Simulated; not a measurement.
# Mn24Dy2, a composed functional: a self-consistent calculation at fixed positions

Program: an electronic-structure code (development build), plane waves with its own PAW datasets. The cell is strained, with displaced atoms. It was generated, and needn't be a real material.

## Input

Lengths are in Å, energies in eV and positions fractional. Keys for the starting density, mixing and convergence are left out.

```yaml
crystal:
  lattice:
    - [-4.215226, 4.152797, 7.233607]
    - [4.253032, -4.221191, 2.474964]
    - [4.374672, 4.361734, -2.440916]
  atoms:
    - { symbol: Mn, position: [0.99453, 0.363016, 0.34238] }
    - { symbol: Mn, position: [0.497207, 0.866123, 0.365101] }
    - { symbol: Mn, position: [0.163743, 0.803619, 0.362596] }
    - { symbol: Mn, position: [0.673131, 0.333238, 0.349767] }
    - { symbol: Mn, position: [0.006378, 0.644515, 0.641585] }
    - { symbol: Mn, position: [0.497956, 0.133913, 0.642511] }
    - { symbol: Mn, position: [0.323648, 0.671895, 0.665835] }
    - { symbol: Mn, position: [0.819273, 0.188114, 0.649559] }
    - { symbol: Mn, position: [0.248161, 0.251618, 0.495937] }
    - { symbol: Mn, position: [0.754695, 0.751637, 0.500924] }
    - { symbol: Mn, position: [0.254664, 0.762148, 0.998227] }
    - { symbol: Mn, position: [0.757749, 0.246747, 0.011993] }
    - { symbol: Mn, position: [0.010455, 0.015525, 0.513356] }
    - { symbol: Mn, position: [0.497121, 0.488983, 0.488852] }
    - { symbol: Mn, position: [0.999559, 0.480671, 0.001168] }
    - { symbol: Mn, position: [0.512386, 0.001102, 0.002873] }
    - { symbol: Mn, position: [0.237566, 0.024967, 0.762742] }
    - { symbol: Mn, position: [0.748285, 0.528896, 0.769005] }
    - { symbol: Mn, position: [0.130267, 0.353896, 0.760085] }
    - { symbol: Mn, position: [0.639491, 0.864022, 0.783241] }
    - { symbol: Mn, position: [0.24856, 0.460597, 0.226947] }
    - { symbol: Mn, position: [0.748216, 0.970603, 0.219143] }
    - { symbol: Mn, position: [0.374167, 0.13466, 0.213133] }
    - { symbol: Mn, position: [0.862726, 0.656741, 0.205819] }
    - { symbol: Dy, position: [0.999684, 0.99378, 0.014739] }
    - { symbol: Dy, position: [0.50426, 0.506311, 0.000167] }
kpoints:
  mp_grid: { grid: [2, 3, 3], shift: [0.0, 0.5, 0.0] }
magnetization:
  spin_polarized: false
scf:
  occupations: { method: fermi_dirac, width: 0.0745 }
  lower_state_search: "off"
hamiltonian:
  pseudopotentials: { kind: paw }
  xc: { exchange: { rpbe: 0.28, rpw86: 0.72 }, correlation: vwn5 }
basis:
  ecutwfc: 420
```

## Result

- Free energy: -116117.3171 eV per cell, -4466.0507 eV per atom (its zero depends on the PAW datasets)
- Energy extrapolated to zero smearing: -116116.6713 eV per cell
- Valence electrons: 400
- k-points at the start of the run: 10
- Spin: not polarised

Electrons near each atom are the smooth valence density's integral over a sphere (radii in Å: Mn 1.40, Dy 1.40). The spheres may overlap, only waves up to 11 Å⁻¹ are summed, and the values aren't ionic charges.

| Atom | Electrons |
|---|---|
| Mn 1 | 14.70 |
| Mn 2 | 14.60 |
| Mn 3 | 14.57 |
| Mn 4 | 14.64 |
| Mn 5 | 14.61 |
| Mn 6 | 14.61 |
| Mn 7 | 14.61 |
| Mn 8 | 14.58 |
| Mn 9 | 14.98 |
| Mn 10 | 14.85 |
| Mn 11 | 14.84 |
| Mn 12 | 15.01 |
| Mn 13 | 15.08 |
| Mn 14 | 14.93 |
| Mn 15 | 14.95 |
| Mn 16 | 15.04 |
| Mn 17 | 14.84 |
| Mn 18 | 14.73 |
| Mn 19 | 14.84 |
| Mn 20 | 14.77 |
| Mn 21 | 14.74 |
| Mn 22 | 14.82 |
| Mn 23 | 14.80 |
| Mn 24 | 14.75 |
| Dy 25 | 17.99 |
| Dy 26 | 17.97 |

Long-wave Fourier components of the smooth valence density, as its integral over the cell times exp(-iG·r), in electrons:

| h k l | d, Å | Re | Im |
|---|---|---|---|
| 1 0 0 | 8.389 | 2.04 | 1.83 |
| 0 0 1 | 6.172 | -12.4 | -1.14 |
| 1 0 -1 | 6.079 | -4.06 | 4.74 |
| 0 1 0 | 6.024 | 1.13 | -1.69 |
| 1 -1 0 | 5.973 | -13.7 | 0.90 |
| 0 1 -1 | 4.944 | 4.74 | 1.38 |
| 1 -1 -1 | 4.312 | -24.6 | 5.14 |
| 1 0 1 | 4.309 | 2.09 | 6.24 |
| 1 -1 1 | 4.272 | -29.4 | 2.89 |
| 1 1 -1 | 4.247 | -12.1 | -3.80 |
| 1 1 0 | 4.245 | -9.33 | -0.23 |
| 2 0 -1 | 4.215 | -9.51 | 9.66 |
| 2 0 0 | 4.194 | -2.45 | -5.17 |
| 2 -1 0 | 4.191 | 1.06 | -0.17 |

This state isn't known to be the ground state.
